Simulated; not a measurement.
# Mn12Er, r2SCAN: a self-consistent calculation at fixed positions

Program: an electronic-structure code (development build), plane waves with its own PAW datasets. The cell is strained, with displaced atoms. It was generated, and needn't be a real material.

## Input

Lengths are in Å, energies in eV and positions fractional. Keys for the starting density, mixing and convergence are left out.

```yaml
crystal:
  lattice:
    - [0.023691, 0.011171, 4.710567]
    - [4.286784, -4.239717, 2.366562]
    - [4.307309, 4.283934, -2.323878]
  atoms:
    - { symbol: Mn, position: [0.987186, 0.342761, 0.344435] }
    - { symbol: Mn, position: [0.326632, 0.639287, 0.326874] }
    - { symbol: Mn, position: [0.979114, 0.638633, 0.612033] }
    - { symbol: Mn, position: [0.596302, 0.358244, 0.604401] }
    - { symbol: Mn, position: [0.479499, 0.985518, 0.500837] }
    - { symbol: Mn, position: [0.525723, 0.483128, 0.980249] }
    - { symbol: Mn, position: [0.03531, 0.966536, 0.537497] }
    - { symbol: Mn, position: [0.028088, 0.490105, 0.995266] }
    - { symbol: Mn, position: [0.485487, 0.770749, 0.787198] }
    - { symbol: Mn, position: [0.291801, 0.230826, 0.791377] }
    - { symbol: Mn, position: [0.497797, 0.212617, 0.212727] }
    - { symbol: Mn, position: [0.710572, 0.775543, 0.251956] }
    - { symbol: Er, position: [0.913263, 0.016495, 0.970517] }
kpoints:
  mp_grid: { grid: [4, 3, 3], shift: [0.0, 0.0, 0.5] }
magnetization:
  spin_polarized: false
scf:
  occupations: { method: fermi_dirac, width: 0.0318 }
  lower_state_search: standard
hamiltonian:
  pseudopotentials: { kind: paw }
  xc: r2scan
basis:
  ecutwfc: 500
```

## Result

- Free energy: -58935.0860 eV per cell, -4533.4682 eV per atom (its zero depends on the PAW datasets)
- Energy extrapolated to zero smearing: -58935.0270 eV per cell
- Valence electrons: 202
- k-points at the start of the run: 19
- Spin: not polarised

Electrons near each atom are the smooth valence density's integral over a sphere (radii in Å: Mn 1.40, Er 1.40). The spheres may overlap, only waves up to 11 Å⁻¹ are summed, and the values aren't ionic charges.

| Atom | Electrons |
|---|---|
| Mn 1 | 14.64 |
| Mn 2 | 14.74 |
| Mn 3 | 14.81 |
| Mn 4 | 14.63 |
| Mn 5 | 15.13 |
| Mn 6 | 15.15 |
| Mn 7 | 15.16 |
| Mn 8 | 15.05 |
| Mn 9 | 14.93 |
| Mn 10 | 14.99 |
| Mn 11 | 14.82 |
| Mn 12 | 14.89 |
| Er 13 | 20.12 |

Long-wave Fourier components of the smooth valence density, as its integral over the cell times exp(-iG·r), in electrons:

| h k l | d, Å | Re | Im |
|---|---|---|---|
| 0 0 1 | 6.087 | -5.96 | 2.26 |
| 0 1 0 | 6.025 | -5.57 | -1.14 |
| 0 1 1 | 4.297 | -10.5 | -3.80 |
| 0 1 -1 | 4.267 | -10.4 | -14.2 |
| 1 1 0 | 4.148 | -3.06 | 9.22 |
| 1 0 0 | 4.132 | -7.48 | 1.99 |
| 1 1 -1 | 4.116 | 1.54 | 1.56 |
| 1 0 -1 | 4.113 | -5.75 | 6.17 |
| 0 0 2 | 3.043 | 10.3 | 7.02 |
| 0 2 0 | 3.012 | 5.22 | 4.72 |
| 1 1 1 | 2.999 | 10.3 | 10.4 |
| 1 0 1 | 2.988 | 10.2 | 6.62 |
| 1 2 0 | 2.978 | 15.4 | 1.31 |
| 1 0 -2 | 2.967 | 17.4 | 9.23 |

This state isn't known to be the ground state.
